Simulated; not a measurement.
# LaAg3, PBE: a self-consistent calculation at fixed positions

Program: an electronic-structure code (development build), plane waves with its own PAW datasets. The cell is a known structure type with other elements put in, then strained and with its atoms displaced. It was generated, and needn't be a real material.

## Input

Lengths are in Å, energies in eV and positions fractional. Keys for the starting density, mixing and convergence are left out.

```yaml
crystal:
  lattice:
    - [4.378836, 0.014068, 0.025035]
    - [0.014068, 4.472075, -0.081693]
    - [0.025035, -0.081693, 4.36661]
  atoms:
    - { symbol: La, position: [0.981132, 0.991909, 0.005136] }
    - { symbol: Ag, position: [0.013522, 0.496157, 0.496926] }
    - { symbol: Ag, position: [0.501069, 0.997642, 0.475795] }
    - { symbol: Ag, position: [0.48206, 0.478109, 0.982779] }
kpoints:
  mp_grid: { grid: [4, 4, 4], shift: [0.0, 0.0, 0.5] }
magnetization:
  spin_polarized: false
scf:
  occupations: { method: gaussian, width: 0.0545 }
  lower_state_search: "off"
hamiltonian:
  pseudopotentials: { kind: paw }
  xc: pbe
basis:
  ecutwfc: 420
```

## Result

- Free energy: -29021.5763 eV per cell, -7255.3941 eV per atom (its zero depends on the PAW datasets)
- Energy extrapolated to zero smearing: -29021.5741 eV per cell
- Valence electrons: 68
- k-points at the start of the run: 32
- Spin: not polarised

Electrons near each atom are the smooth valence density's integral over a sphere (radii in Å: La 1.40, Ag 1.40). The spheres may overlap, only waves up to 11 Å⁻¹ are summed, and the values aren't ionic charges.

| Atom | Electrons |
|---|---|
| La 1 | 8.27 |
| Ag 2 | 18.10 |
| Ag 3 | 18.12 |
| Ag 4 | 18.09 |

Long-wave Fourier components of the smooth valence density, as its integral over the cell times exp(-iG·r), in electrons:

| h k l | d, Å | Re | Im |
|---|---|---|---|
| 0 1 0 | 4.470 | -8.90 | -1.95 |
| 1 0 0 | 4.378 | -9.06 | -2.18 |
| 0 0 1 | 4.364 | -8.95 | -1.20 |
| 0 1 -1 | 3.182 | -8.63 | 1.84 |
| 1 1 0 | 3.138 | -9.18 | 4.64 |
| 1 -1 0 | 3.117 | -8.66 | 1.65 |
| 1 0 1 | 3.109 | -8.51 | 0.25 |
| 1 0 -1 | 3.073 | -8.80 | -0.16 |
| 0 1 1 | 3.066 | -8.10 | -4.63 |
| 1 -1 1 | 2.579 | 36.1 | 1.48 |
| 1 1 -1 | 2.570 | 35.8 | -0.30 |
| 1 1 1 | 2.527 | 34.7 | 5.51 |
| 1 -1 -1 | 2.497 | 34.7 | -4.39 |
| 0 2 0 | 2.235 | 30.5 | 3.57 |

This state isn't known to be the ground state.
